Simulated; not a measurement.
# Pb2F2Br2, a composed functional: a self-consistent calculation at fixed positions

Program: an electronic-structure code (development build), plane waves with its own PAW datasets. The cell is a known structure type with other elements put in, then strained and with its atoms displaced. It was generated, and needn't be a real material.

## Input

Lengths are in Å, energies in eV and positions fractional. Keys for the starting density, mixing and convergence are left out.

```yaml
crystal:
  lattice:
    - [4.15151, 0.057301, -0.008748]
    - [0.057301, 4.138643, 0.039374]
    - [-0.015404, 0.069332, 7.340507]
  atoms:
    - { symbol: Pb, position: [0.981674, 0.467078, 0.210204] }
    - { symbol: Pb, position: [0.454942, 0.033593, 0.782617] }
    - { symbol: F, position: [0.964086, 0.027483, 0.000357] }
    - { symbol: F, position: [0.524883, 0.493049, 0.020642] }
    - { symbol: Br, position: [0.024282, 0.490289, 0.640041] }
    - { symbol: Br, position: [0.482207, 0.004713, 0.31462] }
kpoints:
  mp_grid: { grid: [4, 4, 3], shift: [0.0, 0.0, 0.0] }
magnetization:
  spin_polarized: false
scf:
  occupations: { method: fermi_dirac }
  lower_state_search: "off"
hamiltonian:
  pseudopotentials: { kind: paw }
  xc: { exchange: pbe, correlation: pbe }
basis:
  ecutwfc: 420
```

## Result

- Free energy: -30999.4549 eV per cell, -5166.5758 eV per atom (its zero depends on the PAW datasets)
- Energy extrapolated to zero smearing: -30999.4549 eV per cell
- Valence electrons: 56
- k-points at the start of the run: 26
- Spin: not polarised

Electrons near each atom are the smooth valence density's integral over a sphere (radii in Å: Pb 1.40, F 0.96, Br 1.40). The spheres may overlap, only waves up to 11 Å⁻¹ are summed, and the values aren't ionic charges.

| Atom | Electrons |
|---|---|
| Pb 1 | 11.84 |
| Pb 2 | 11.77 |
| F 3 | 6.67 |
| F 4 | 6.68 |
| Br 5 | 6.13 |
| Br 6 | 6.15 |

Long-wave Fourier components of the smooth valence density, as its integral over the cell times exp(-iG·r), in electrons:

| h k l | d, Å | Re | Im |
|---|---|---|---|
| 0 0 1 | 7.340 | 12.7 | -1.73 |
| 1 0 0 | 4.150 | 0.20 | -0.39 |
| 0 1 0 | 4.137 | -0.10 | -5.69 |
| 0 0 2 | 3.670 | -7.51 | -3.24 |
| 0 1 1 | 3.634 | 0.60 | 9.12 |
| 1 0 -1 | 3.620 | -4.00 | 12.1 |
| 1 0 1 | 3.606 | 3.03 | -6.89 |
| 0 1 -1 | 3.575 | 0.39 | -12.8 |
| 1 1 0 | 2.971 | -9.10 | -3.13 |
| 1 -1 0 | 2.890 | -8.47 | -1.49 |
| 0 1 2 | 2.772 | -1.60 | 12.8 |
| 1 1 1 | 2.764 | 7.99 | -1.70 |
| 1 0 -2 | 2.756 | 0.19 | 11.9 |
| 1 1 -1 | 2.744 | 11.9 | -0.31 |

This state isn't known to be the ground state.
